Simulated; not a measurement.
# Pd4Mg4, PBE: a self-consistent calculation at fixed positions

Program: an electronic-structure code (development build), plane waves with its own PAW datasets. The cell is a slab in vacuum. It was generated, and needn't be a real material.

## Input

Lengths are in Å, energies in eV and positions fractional. Keys for the starting density, mixing and convergence are left out.

```yaml
crystal:
  lattice:
    - [3.145481, 0.0, 0.0]
    - [-0.081533, -3.172595, 0.0]
    - [0.0, 0.0, 21.52476]
  atoms:
    - { symbol: Pd, position: [0.513862, 0.510942, 0.036289] }
    - { symbol: Pd, position: [0.542313, 0.536597, 0.183582] }
    - { symbol: Pd, position: [0.584006, 0.586954, 0.333219] }
    - { symbol: Pd, position: [0.633362, 0.624423, 0.481323] }
    - { symbol: Mg, position: [0.030052, 0.02254, 0.111673] }
    - { symbol: Mg, position: [0.081315, 0.05541, 0.260204] }
    - { symbol: Mg, position: [0.087596, 0.101359, 0.405185] }
    - { symbol: Mg, position: [0.171489, 0.140968, 0.555477] }
kpoints:
  mp_grid: { grid: [6, 6, 1], shift: [0.5, 0.5, 0.0] }
magnetization:
  spin_polarized: false
scf:
  occupations: { method: fermi_dirac, width: 0.0216 }
  lower_state_search: "off"
hamiltonian:
  pseudopotentials: { kind: paw }
  xc: pbe
basis:
  ecutwfc: 420
```

## Result

- Free energy: -35590.4354 eV per cell, -4448.8044 eV per atom (its zero depends on the PAW datasets)
- Energy extrapolated to zero smearing: -35590.4326 eV per cell
- Valence electrons: 112
- k-points at the start of the run: 18
- Spin: not polarised

Electrons near each atom are the smooth valence density's integral over a sphere (radii in Å: Pd 1.40, Mg 1.40). The spheres may overlap, only waves up to 11 Å⁻¹ are summed, and the values aren't ionic charges.

| Atom | Electrons |
|---|---|
| Pd 1 | 17.10 |
| Pd 2 | 17.31 |
| Pd 3 | 17.34 |
| Pd 4 | 17.30 |
| Mg 5 | 9.19 |
| Mg 6 | 9.21 |
| Mg 7 | 9.23 |
| Mg 8 | 8.96 |

Long-wave Fourier components of the smooth valence density, as its integral over the cell times exp(-iG·r), in electrons:

| h k l | d, Å | Re | Im |
|---|---|---|---|
| 0 0 1 | 21.525 | -12.6 | -56.4 |
| 0 0 2 | 10.762 | 15.1 | -6.90 |
| 0 0 3 | 7.175 | -7.50 | -10.9 |
| 0 0 4 | 5.381 | 9.64 | -11.0 |
| 0 0 5 | 4.305 | -1.61 | 0.38 |
| 0 0 6 | 3.587 | 14.9 | -12.6 |
| 0 1 0 | 3.173 | -18.6 | 5.11 |
| 1 0 0 | 3.144 | -19.2 | 4.30 |
| 0 1 1 | 3.139 | -1.40 | 8.75 |
| 0 1 -1 | 3.139 | -12.3 | -11.8 |
| 1 0 1 | 3.111 | -1.43 | 8.68 |
| 1 0 -1 | 3.111 | -11.4 | -11.4 |
| 0 0 7 | 3.075 | -3.30 | -18.1 |
| 0 1 2 | 3.043 | -10.9 | -0.16 |

This state isn't known to be the ground state.
